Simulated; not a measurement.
# O8Te2Se2, PBE: a self-consistent calculation at fixed positions

Program: an electronic-structure code (development build), plane waves with its own PAW datasets. The cell is strained, with displaced atoms. It was generated, and needn't be a real material.

## Input

Lengths are in Å, energies in eV and positions fractional. Keys for the starting density, mixing and convergence are left out.

```yaml
crystal:
  lattice:
    - [4.250922, -0.012578, -0.016101]
    - [-0.100384, 6.625016, 0.005437]
    - [-2.093917, -3.306425, 6.096997]
  atoms:
    - { symbol: O, position: [0.352587, 0.797468, 0.203736] }
    - { symbol: Te, position: [0.315025, 0.106442, 0.228065] }
    - { symbol: O, position: [0.857654, 0.221457, 0.449826] }
    - { symbol: O, position: [0.727498, 0.051559, 0.122466] }
    - { symbol: O, position: [0.356395, 0.424737, 0.217403] }
    - { symbol: O, position: [0.852933, 0.75729, 0.498943] }
    - { symbol: Se, position: [0.905825, 0.393027, 0.743509] }
    - { symbol: Te, position: [0.62435, 0.888931, 0.784521] }
    - { symbol: O, position: [0.061504, 0.93609, 0.898974] }
    - { symbol: O, position: [0.677266, 0.601479, 0.812117] }
    - { symbol: O, position: [0.619396, 0.198811, 0.765585] }
    - { symbol: Se, position: [0.601502, 0.604781, 0.256204] }
kpoints:
  mp_grid: { grid: [5, 3, 3], shift: [0.5, 0.0, 0.0] }
magnetization:
  spin_polarized: false
scf:
  occupations: { method: fermi_dirac }
  lower_state_search: "off"
hamiltonian:
  pseudopotentials: { kind: paw }
  xc: pbe
basis:
  ecutwfc: 420
```

## Result

- Free energy: -29422.7447 eV per cell, -2451.8954 eV per atom (its zero depends on the PAW datasets)
- Energy extrapolated to zero smearing: -29422.7447 eV per cell
- Valence electrons: 112
- k-points at the start of the run: 23
- Spin: not polarised

Electrons near each atom are the smooth valence density's integral over a sphere (radii in Å: O 0.95, Te 1.40, Se 1.40). The spheres may overlap, only waves up to 11 Å⁻¹ are summed, and the values aren't ionic charges.

| Atom | Electrons |
|---|---|
| O 1 | 5.80 |
| Te 2 | 14.20 |
| O 3 | 5.62 |
| O 4 | 5.71 |
| O 5 | 6.23 |
| O 6 | 5.87 |
| Se 7 | 16.06 |
| Te 8 | 14.71 |
| O 9 | 5.92 |
| O 10 | 5.85 |
| O 11 | 5.66 |
| Se 12 | 18.33 |

Long-wave Fourier components of the smooth valence density, as the integral over the cell of the density times exp(-iG·r), in electrons:

| h k l | d, Å | Re | Im |
|---|---|---|---|
| 0 0 1 | 6.091 | 6.69 | -2.67 |
| 0 1 0 | 5.822 | 4.28 | 1.52 |
| 0 1 -1 | 5.818 | 7.61 | 2.89 |
| 1 0 -1 | 4.021 | 18.9 | -25.1 |
| 1 0 0 | 4.005 | -14.0 | 22.9 |
| 1 -1 0 | 3.607 | 3.75 | 2.38 |
| 1 1 -1 | 3.548 | 4.12 | 10.6 |
| 0 1 1 | 3.463 | 9.37 | 2.11 |
| 0 1 -2 | 3.461 | 15.1 | 2.47 |
| 0 2 -1 | 3.312 | 46.5 | 3.71 |
| 1 -1 -1 | 3.112 | 7.03 | 21.1 |
| 1 -1 1 | 3.095 | -4.68 | -20.7 |
| 1 1 -2 | 3.073 | 7.67 | 21.1 |
| 1 1 0 | 3.059 | -7.59 | -18.6 |

This state isn't known to be the ground state.
